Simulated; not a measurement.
# Ca6Au6, a composed functional: a self-consistent calculation at fixed positions

Program: an electronic-structure code (development build), plane waves with its own PAW datasets. The cell is a slab in vacuum. It was generated, and needn't be a real material.

## Input

Lengths are in Å, energies in eV and positions fractional. Keys for the starting density, mixing and convergence are left out.

```yaml
crystal:
  lattice:
    - [4.112225, 0.0, 0.0]
    - [2.057805, 3.563184, 0.0]
    - [0.0, 0.0, 35.4802684]
  atoms:
    - { symbol: Ca, position: [0.053556, 0.090171, 0.23956978] }
    - { symbol: Ca, position: [0.409634, 0.424676, 0.33440309] }
    - { symbol: Ca, position: [0.680107, 0.768231, 0.42653108] }
    - { symbol: Ca, position: [0.087597, 0.070096, 0.52444363] }
    - { symbol: Ca, position: [0.445245, 0.374793, 0.61626378] }
    - { symbol: Ca, position: [0.716652, 0.758613, 0.71337244] }
    - { symbol: Au, position: [0.75386, 0.763561, 0.28765063] }
    - { symbol: Au, position: [0.057476, 0.071799, 0.38155958] }
    - { symbol: Au, position: [0.440241, 0.425586, 0.47340483] }
    - { symbol: Au, position: [0.628045, 0.798984, 0.56554537] }
    - { symbol: Au, position: [0.978742, 0.106263, 0.66250596] }
    - { symbol: Au, position: [0.347757, 0.452522, 0.76043022] }
kpoints:
  mp_grid: { grid: [5, 5, 1], shift: [0.0, 0.0, 0.0] }
magnetization:
  spin_polarized: false
scf:
  occupations: { method: fermi_dirac }
  lower_state_search: "off"
hamiltonian:
  pseudopotentials: { kind: paw }
  xc: { exchange: { b88: 0.22, rpw86: 0.78 }, correlation: pbe }
efield:
  axis: 3
  dipole_correction: true
basis:
  ecutwfc: 420
```

## Result

- Free energy: -90325.2236 eV per cell, -7527.1020 eV per atom (its zero depends on the PAW datasets)
- Energy extrapolated to zero smearing: -90325.1008 eV per cell
- Valence electrons: 174
- k-points at the start of the run: 13
- Spin: not polarised

Electrons near each atom are the smooth valence density's integral over a sphere (radii in Å: Ca 1.40, Au 1.40). The spheres may overlap, only waves up to 11 Å⁻¹ are summed, and the values aren't ionic charges.

| Atom | Electrons |
|---|---|
| Ca 1 | 8.42 |
| Ca 2 | 8.57 |
| Ca 3 | 8.62 |
| Ca 4 | 8.71 |
| Ca 5 | 8.65 |
| Ca 6 | 8.52 |
| Au 7 | 17.91 |
| Au 8 | 17.93 |
| Au 9 | 17.89 |
| Au 10 | 17.98 |
| Au 11 | 17.92 |
| Au 12 | 17.77 |

Long-wave Fourier components of the smooth valence density, as its integral over the cell times exp(-iG·r), in electrons:

| h k l | d, Å | Re | Im |
|---|---|---|---|
| 0 0 1 | 35.480 | -95.8 | 3.14 |
| 0 0 2 | 17.740 | -18.7 | 3.44 |
| 0 0 3 | 11.827 | 24.8 | -4.20 |
| 0 0 4 | 8.870 | 17.9 | -5.20 |
| 0 0 5 | 7.096 | -8.27 | 4.09 |
| 0 0 6 | 5.913 | -15.9 | 5.74 |
| 0 0 7 | 5.069 | 1.35 | 1.07 |
| 0 0 8 | 4.435 | 10.5 | -14.7 |
| 0 0 9 | 3.942 | 8.05 | 0.24 |
| 0 1 0 | 3.563 | 4.94 | 1.19 |
| 1 1 0 | 3.562 | 9.52 | -0.23 |
| 1 0 0 | 3.561 | -7.47 | 5.26 |
| 0 0 10 | 3.548 | -15.6 | 31.5 |
| 0 1 1 | 3.545 | 0.83 | -12.3 |

This state isn't known to be the ground state.
